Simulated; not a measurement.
# LiTiTa2N2, a composed functional: a self-consistent calculation at fixed positions

Program: an electronic-structure code (development build), plane waves with its own PAW datasets. The cell is a crystal's, with a point defect. It was generated, and needn't be a real material.

## Input

Lengths are in Å, energies in eV and positions fractional. Keys for the starting density, mixing and convergence are left out.

```yaml
crystal:
  lattice:
    - [3.06864, 0.007011, -0.040451]
    - [0.007011, 3.057133, 0.00711]
    - [-0.102406, 0.017999, 7.860607]
  atoms:
    - { symbol: Li, position: [0.009975, 0.493958, 0.884451] }
    - { symbol: Ti, position: [0.510311, 0.039058, 0.079084] }
    - { symbol: Ta, position: [0.996097, 0.51478, 0.318558] }
    - { symbol: Ta, position: [0.494347, 0.922544, 0.665062] }
    - { symbol: "N", position: [0.988881, 0.492005, 0.613357] }
    - { symbol: "N", position: [0.53688, 0.03981, 0.398969] }
kpoints:
  mp_grid: { grid: [6, 6, 3], shift: [0.0, 0.5, 0.5] }
magnetization:
  spin_polarized: false
scf:
  occupations: { method: fermi_dirac }
  lower_state_search: "off"
hamiltonian:
  pseudopotentials: { kind: paw }
  xc: { exchange: slater, correlation: none }
basis:
  ecutwfc: 420
```

## Result

- Free energy: -22278.1366 eV per cell, -3713.0228 eV per atom (its zero depends on the PAW datasets)
- Energy extrapolated to zero smearing: -22278.1016 eV per cell
- Valence electrons: 51
- k-points at the start of the run: 54
- Spin: not polarised

Electrons near each atom are the smooth valence density's integral over a sphere (radii in Å: Li 1.40, Ti 1.40, Ta 1.40, N 1.02). The spheres may overlap, only waves up to 11 Å⁻¹ are summed, and the values aren't ionic charges.

| Atom | Electrons |
|---|---|
| Li 1 | 3.47 |
| Ti 2 | 10.93 |
| Ta 3 | 11.41 |
| Ta 4 | 11.50 |
| N 5 | 5.01 |
| N 6 | 4.96 |

Long-wave Fourier components of the smooth valence density, as its integral over the cell times exp(-iG·r), in electrons:

| h k l | d, Å | Re | Im |
|---|---|---|---|
| 0 0 1 | 7.859 | -6.28 | -3.68 |
| 0 0 2 | 3.929 | -2.87 | -6.27 |
| 1 0 0 | 3.068 | -5.26 | 1.35 |
| 0 1 0 | 3.057 | 4.26 | 0.85 |
| 1 0 -1 | 2.884 | -5.01 | 1.99 |
| 0 1 1 | 2.854 | 1.15 | -0.65 |
| 0 1 -1 | 2.845 | 7.30 | -4.24 |
| 1 0 1 | 2.833 | -3.09 | -2.73 |
| 0 0 3 | 2.619 | 12.5 | -3.58 |
| 1 0 -2 | 2.449 | -4.08 | -9.03 |
| 0 1 2 | 2.418 | 5.49 | -11.0 |
| 0 1 -2 | 2.407 | 3.35 | 6.24 |
| 1 0 2 | 2.388 | -4.43 | 9.57 |
| 1 1 0 | 2.171 | -18.4 | 0.75 |

This state isn't known to be the ground state.
